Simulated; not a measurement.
# VF3K, PBEsol: a self-consistent calculation at fixed positions

Program: an electronic-structure code (development build), plane waves with its own PAW datasets. The cell is strained, with displaced atoms. It was generated, and needn't be a real material.

## Input

Lengths are in Å, energies in eV and positions fractional. Keys for the starting density, mixing and convergence are left out.

```yaml
crystal:
  lattice:
    - [4.155162, 0.056717, -0.033982]
    - [0.056717, 3.977721, 0.074943]
    - [-0.033982, 0.074943, 4.151733]
  atoms:
    - { symbol: V, position: [0.514076, 0.494123, 0.512604] }
    - { symbol: F, position: [0.47144, 0.502232, 0.010494] }
    - { symbol: F, position: [0.990836, 0.508287, 0.522886] }
    - { symbol: F, position: [0.516269, 0.004691, 0.509383] }
    - { symbol: K, position: [0.995265, 0.98595, 0.012272] }
kpoints:
  mp_grid: { grid: [4, 5, 4], shift: [0.5, 0.5, 0.0] }
magnetization:
  spin_polarized: false
scf:
  occupations: { method: fermi_dirac }
  lower_state_search: "off"
hamiltonian:
  pseudopotentials: { kind: paw }
  xc: pbesol
basis:
  ecutwfc: 420
```

## Result

- Free energy: -6805.8530 eV per cell, -1361.1706 eV per atom (its zero depends on the PAW datasets)
- Energy extrapolated to zero smearing: -6805.7458 eV per cell
- Valence electrons: 43
- k-points at the start of the run: 40
- Spin: not polarised

Electrons near each atom are the smooth valence density's integral over a sphere (radii in Å: V 1.40, F 0.96, K 1.40). The spheres may overlap, only waves up to 11 Å⁻¹ are summed, and the values aren't ionic charges.

| Atom | Electrons |
|---|---|
| V 1 | 12.56 |
| F 2 | 6.70 |
| F 3 | 6.71 |
| F 4 | 6.74 |
| K 5 | 7.84 |

Long-wave Fourier components of the smooth valence density, as its integral over the cell times exp(-iG·r), in electrons:

| h k l | d, Å | Re | Im |
|---|---|---|---|
| 1 0 0 | 4.154 | -9.68 | 0.96 |
| 0 0 1 | 4.149 | -9.76 | 1.15 |
| 0 1 0 | 3.974 | -9.77 | 0.42 |
| 1 0 -1 | 2.961 | 8.07 | -2.21 |
| 0 1 1 | 2.925 | 7.70 | -0.43 |
| 1 1 0 | 2.913 | 7.67 | 1.72 |
| 1 0 1 | 2.911 | 7.55 | -2.63 |
| 1 -1 0 | 2.832 | 7.37 | -0.47 |
| 0 1 -1 | 2.818 | 7.32 | 1.77 |
| 1 1 1 | 2.401 | 11.0 | 0.01 |
| 1 -1 -1 | 2.382 | 10.7 | 2.74 |
| 1 1 -1 | 2.367 | 10.7 | 1.99 |
| 1 -1 1 | 2.298 | 10.7 | 0.71 |
| 2 0 0 | 2.077 | 21.1 | 0.21 |

This state isn't known to be the ground state.
